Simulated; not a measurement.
# Mn2In4S8, LDA: a self-consistent calculation at fixed positions

Program: an electronic-structure code (development build), plane waves with its own PAW datasets. The cell matches entry 9012325 of the Crystallography Open Database, at 1.032 times its volume per atom.

## Input

Lengths are in Å, energies in eV and positions fractional. Keys for the starting density, mixing and convergence are left out.

```yaml
crystal:
  lattice:
    - [0.0, 5.40367799, 5.40367799]
    - [5.40367799, 0.0, 5.40367799]
    - [5.40367799, 5.40367799, 0.0]
  atoms:
    - { symbol: Mn, position: [0.0, 0.0, 0.0] }
    - { symbol: Mn, position: [0.25, 0.25, 0.25] }
    - { symbol: In, position: [0.625, 0.625, 0.625] }
    - { symbol: In, position: [0.125, 0.625, 0.625] }
    - { symbol: In, position: [0.625, 0.625, 0.125] }
    - { symbol: In, position: [0.625, 0.125, 0.625] }
    - { symbol: S, position: [0.384, 0.384, 0.384] }
    - { symbol: S, position: [0.402, 0.866, 0.866] }
    - { symbol: S, position: [0.384, 0.384, 0.848] }
    - { symbol: S, position: [0.866, 0.402, 0.866] }
    - { symbol: S, position: [0.848, 0.384, 0.384] }
    - { symbol: S, position: [0.866, 0.866, 0.866] }
    - { symbol: S, position: [0.384, 0.848, 0.384] }
    - { symbol: S, position: [0.866, 0.866, 0.402] }
kpoints:
  mp_grid: { grid: [3, 3, 3], shift: [0.0, 0.0, 0.0] }
magnetization:
  spin_polarized: true
scf:
  occupations: { method: gaussian, width: 0.2636 }
  lower_state_search: standard
hamiltonian:
  pseudopotentials: { kind: paw }
  xc: lda
basis:
  ecutwfc: 420
```

## Result

- Free energy: -36474.0082 eV per cell, -2605.2863 eV per atom (its zero depends on the PAW datasets)
- Energy extrapolated to zero smearing: -36474.0081 eV per cell
- Valence electrons: 130
- k-points at the start of the run: 14 (the crystal's symmetry wasn't imposed)
- Spin: collinear
- Total spin moment of the cell: about 0.0 μB

Electrons near each atom are the smooth valence density's integral over a sphere (radii in Å: Mn 1.40, In 1.40, S 1.32). The spheres may overlap, only waves up to 11 Å⁻¹ are summed, and the values aren't ionic charges. The spin moments are the program's own, from other spheres that don't overlap.

| Atom | Electrons | Spin moment, μB |
|---|---|---|
| Mn 1 | 13.92 | -4.14 |
| Mn 2 | 13.92 | 4.14 |
| In 3 | 11.48 | 0.00 |
| In 4 | 11.48 | 0.00 |
| In 5 | 11.48 | 0.00 |
| In 6 | 11.48 | 0.00 |
| S 7 | 5.33 | 0.04 |
| S 8 | 5.33 | -0.04 |
| S 9 | 5.33 | 0.04 |
| S 10 | 5.33 | -0.04 |
| S 11 | 5.33 | 0.04 |
| S 12 | 5.33 | -0.04 |
| S 13 | 5.33 | 0.04 |
| S 14 | 5.33 | -0.04 |

Long-wave Fourier components of the smooth valence density, as its integral over the cell times exp(-iG·r), in electrons:

| h k l | d, Å | Re | Im |
|---|---|---|---|
| 0 0 1 | 6.240 | -4.65 | 4.65 |
| 0 1 0 | 6.240 | -4.65 | 4.65 |
| 1 0 0 | 6.240 | -4.65 | 4.65 |
| 1 1 1 | 6.240 | -4.65 | -4.65 |
| 0 1 -1 | 3.821 | 23.5 | 0.00 |
| 1 0 -1 | 3.821 | 23.5 | 0.00 |
| 1 1 2 | 3.821 | 23.5 | 0.00 |
| 1 -1 0 | 3.821 | 23.5 | 0.00 |
| 1 2 1 | 3.821 | 23.5 | 0.00 |
| 2 1 1 | 3.821 | 23.5 | 0.00 |
| 0 1 2 | 3.259 | 21.7 | 21.7 |
| 0 2 1 | 3.259 | 21.7 | 21.7 |
| 1 0 2 | 3.259 | 21.7 | 21.7 |
| 1 1 -1 | 3.259 | 21.7 | -21.7 |

This state isn't known to be the ground state.
